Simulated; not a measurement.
# S6P2Hg2, a composed functional: a self-consistent calculation at fixed positions

Program: an electronic-structure code (development build), plane waves with its own PAW datasets. The cell is a slab in vacuum. It was generated, and needn't be a real material.

## Input

Lengths are in Å, energies in eV and positions fractional. Keys for the starting density, mixing and convergence are left out.

```yaml
crystal:
  lattice:
    - [8.250915, 0.0, 0.0]
    - [0.352212, 6.231985, 0.0]
    - [0.0, 0.0, 20.46455993]
  atoms:
    - { symbol: S, position: [0.926732, 0.0212, 0.53040288] }
    - { symbol: S, position: [0.531498, 0.359003, 0.56118931] }
    - { symbol: S, position: [0.39075, 0.805385, 0.5846478] }
    - { symbol: S, position: [0.072287, 0.51004, 0.48624533] }
    - { symbol: S, position: [0.250364, 0.112575, 0.4153522] }
    - { symbol: S, position: [0.610566, 0.729056, 0.43933685] }
    - { symbol: P, position: [0.163373, 0.226676, 0.49951026] }
    - { symbol: P, position: [0.315134, 0.182881, 0.57714691] }
    - { symbol: Hg, position: [0.530325, 0.146462, 0.43403646] }
    - { symbol: Hg, position: [0.267187, 0.667939, 0.42066351] }
kpoints:
  mp_grid: { grid: [3, 3, 1], shift: [0.5, 0.0, 0.0] }
magnetization:
  spin_polarized: false
scf:
  occupations: { method: methfessel_paxton, width: 0.0554 }
  lower_state_search: "off"
hamiltonian:
  pseudopotentials: { kind: paw }
  xc: { exchange: r2scan, correlation: pbe }
efield:
  axis: 3
  dipole_correction: true
  amplitude: 0.212
basis:
  ecutwfc: 500
```

## Result

- Free energy: -34599.5223 eV per cell, -3459.9522 eV per atom (its zero depends on the PAW datasets)
- Energy extrapolated to zero smearing: -34599.5243 eV per cell
- Valence electrons: 86
- k-points at the start of the run: 5
- Spin: not polarised

Electrons near each atom are the smooth valence density's integral over a sphere (radii in Å: S 1.32, P 1.39, Hg 1.40). The spheres may overlap, only waves up to 11 Å⁻¹ are summed, and the values aren't ionic charges.

| Atom | Electrons |
|---|---|
| S 1 | 4.97 |
| S 2 | 5.13 |
| S 3 | 4.92 |
| S 4 | 5.64 |
| S 5 | 5.63 |
| S 6 | 4.98 |
| P 7 | 5.63 |
| P 8 | 4.70 |
| Hg 9 | 18.49 |
| Hg 10 | 18.49 |

Long-wave Fourier components of the smooth valence density, as its integral over the cell times exp(-iG·r), in electrons:

| h k l | d, Å | Re | Im |
|---|---|---|---|
| 0 0 1 | 20.465 | -77.4 | -14.5 |
| 0 0 2 | 10.232 | 54.5 | 25.2 |
| 1 0 0 | 8.238 | -23.6 | -26.5 |
| 1 0 1 | 7.642 | 13.9 | 28.4 |
| 1 0 -1 | 7.642 | 26.5 | 17.5 |
| 0 0 3 | 6.822 | -24.8 | -29.6 |
| 1 0 2 | 6.417 | -0.59 | -23.7 |
| 1 0 -2 | 6.417 | -21.9 | -3.61 |
| 0 1 0 | 6.232 | 5.88 | -3.59 |
| 0 1 1 | 5.962 | -2.51 | 4.04 |
| 0 1 -1 | 5.962 | -7.89 | 4.04 |
| 0 1 2 | 5.322 | -1.16 | -5.04 |
| 0 1 -2 | 5.322 | 7.98 | -5.24 |
| 1 0 3 | 5.254 | -12.3 | 15.0 |

This state isn't known to be the ground state.
